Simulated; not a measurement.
# O2H2La2, BLYP: a self-consistent calculation at fixed positions

Program: an electronic-structure code (development build), plane waves with its own PAW datasets. The cell is a known structure type with other elements put in, at an estimated volume. It was generated, and needn't be a real material.

## Input

Lengths are in Å, energies in eV and positions fractional. Keys for the starting density, mixing and convergence are left out.

```yaml
crystal:
  lattice:
    - [4.328504, 0.0, 0.0]
    - [0.0, 4.328504, 0.0]
    - [0.0, 0.0, 5.290394]
  atoms:
    - { symbol: O, position: [0.0, 0.5, 0.1941] }
    - { symbol: O, position: [0.5, 0.0, 0.8059] }
    - { symbol: H, position: [0.0, 0.5, 0.4072] }
    - { symbol: H, position: [0.5, 0.0, 0.5928] }
    - { symbol: La, position: [0.0, 0.0, 0.0] }
    - { symbol: La, position: [0.5, 0.5, 0.0] }
kpoints:
  mp_grid: { grid: [4, 4, 4], shift: [0.0, 0.0, 0.0] }
magnetization:
  spin_polarized: false
scf:
  occupations: { method: fermi_dirac }
  lower_state_search: "off"
hamiltonian:
  pseudopotentials: { kind: paw }
  xc: blyp
basis:
  ecutwfc: 420
```

## Result

- Free energy: -13708.7093 eV per cell, -2284.7849 eV per atom (its zero depends on the PAW datasets)
- Energy extrapolated to zero smearing: -13708.6548 eV per cell
- Valence electrons: 36
- k-points at the start of the run: 18
- Spin: not polarised

Electrons near each atom are the smooth valence density's integral over a sphere (radii in Å: O 0.95, H 0.66, La 1.40). The spheres may overlap, only waves up to 11 Å⁻¹ are summed, and the values aren't ionic charges.

| Atom | Electrons |
|---|---|
| O 1 | 5.83 |
| O 2 | 5.83 |
| H 3 | 0.73 |
| H 4 | 0.73 |
| La 5 | 8.56 |
| La 6 | 8.56 |

Long-wave Fourier components of the smooth valence density, as its integral over the cell times exp(-iG·r), in electrons:

| h k l | d, Å | Re | Im |
|---|---|---|---|
| 0 0 1 | 5.290 | 17.8 | 0.00 |
| 0 1 1 | 3.350 | 0.00 | 9.46 |
| 0 1 -1 | 3.350 | 0.00 | -9.46 |
| 1 0 1 | 3.350 | 0.00 | -9.46 |
| 1 0 -1 | 3.350 | 0.00 | 9.46 |
| 1 1 0 | 3.061 | -2.03 | 0.00 |
| 1 -1 0 | 3.061 | -2.03 | 0.00 |
| 1 1 1 | 2.649 | 4.47 | 0.00 |
| 1 1 -1 | 2.649 | 4.47 | 0.00 |
| 1 -1 1 | 2.649 | 4.47 | 0.00 |
| 1 -1 -1 | 2.649 | 4.47 | 0.00 |
| 0 0 2 | 2.645 | 0.68 | 0.00 |
| 0 1 2 | 2.257 | 0.00 | 3.99 |
| 0 1 -2 | 2.257 | 0.00 | -3.99 |

This state isn't known to be the ground state.
